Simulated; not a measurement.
# Zn2Br2, LC-ωPBE: a self-consistent calculation at fixed positions

Program: an electronic-structure code (development build), plane waves with its own PAW datasets. The cell is a known structure type with other elements put in, then strained and with its atoms displaced. It was generated, and needn't be a real material.

## Input

Lengths are in Å, energies in eV and positions fractional. Keys for the starting density, mixing and convergence are left out.

```yaml
crystal:
  lattice:
    - [0.026999, 6.203748, -0.035488]
    - [6.146328, 0.026999, 0.043493]
    - [3.049954, 3.145326, -5.094133]
  atoms:
    - { symbol: Zn, position: [0.122537, 0.109189, 0.766322] }
    - { symbol: Zn, position: [0.895363, 0.893868, 0.224407] }
    - { symbol: Br, position: [0.335212, 0.342757, 0.318148] }
    - { symbol: Br, position: [0.653174, 0.652928, 0.697375] }
kpoints:
  mp_grid: { grid: [2, 2, 2], shift: [0, 0, 0] }
magnetization:
  spin_polarized: false
scf:
  occupations: { method: fermi_dirac, width: 0.026 }
hamiltonian:
  pseudopotentials: { kind: paw }
  xc: lc_wpbe
basis:
  ecutwfc: 420
```

## Result

The hybrid ran on the mesh above. Its free energy and density were then corrected to a 4×4×4 mesh, by adding the change that a PBE run showed between the two meshes.

- Free energy: -12209.4351 eV per cell, -3052.3588 eV per atom (its zero depends on the PAW datasets)
- Valence electrons: 38
- k-points at the start of the run: 8
- Spin: not polarised

Electrons near each atom are the smooth valence density's integral over a sphere (radii in Å: Zn 1.40, Br 1.40). The spheres may overlap, only waves up to 11 Å⁻¹ are summed, and the values aren't ionic charges.

| Atom | Electrons |
|---|---|
| Zn 1 | 11.10 |
| Zn 2 | 11.00 |
| Br 3 | 6.13 |
| Br 4 | 6.10 |

Long-wave Fourier components of the smooth valence density, as its integral over the cell times exp(-iG·r), in electrons:

| h k l | d, Å | Re | Im |
|---|---|---|---|
| 1 0 1 | 5.327 | 9.29 | -0.35 |
| 0 1 0 | 5.297 | 10.1 | -0.23 |
| 1 0 0 | 5.272 | 9.86 | -1.08 |
| 0 1 1 | 5.230 | 9.01 | 0.49 |
| 0 0 1 | 5.098 | -1.18 | 0.31 |
| 1 1 1 | 4.385 | 29.1 | -0.71 |
| 1 -1 0 | 4.347 | 28.9 | -0.70 |
| 1 -1 1 | 3.338 | 0.64 | 0.00 |
| 1 1 0 | 3.328 | 0.55 | -0.37 |
| 1 1 2 | 3.321 | -0.81 | 0.10 |
| 1 -1 -1 | 3.278 | -0.86 | -0.35 |
| 2 0 1 | 3.102 | 23.2 | -1.29 |
| 0 2 1 | 3.073 | 23.0 | 0.04 |
| 1 0 2 | 2.995 | -3.33 | -0.40 |

This state isn't known to be the ground state.
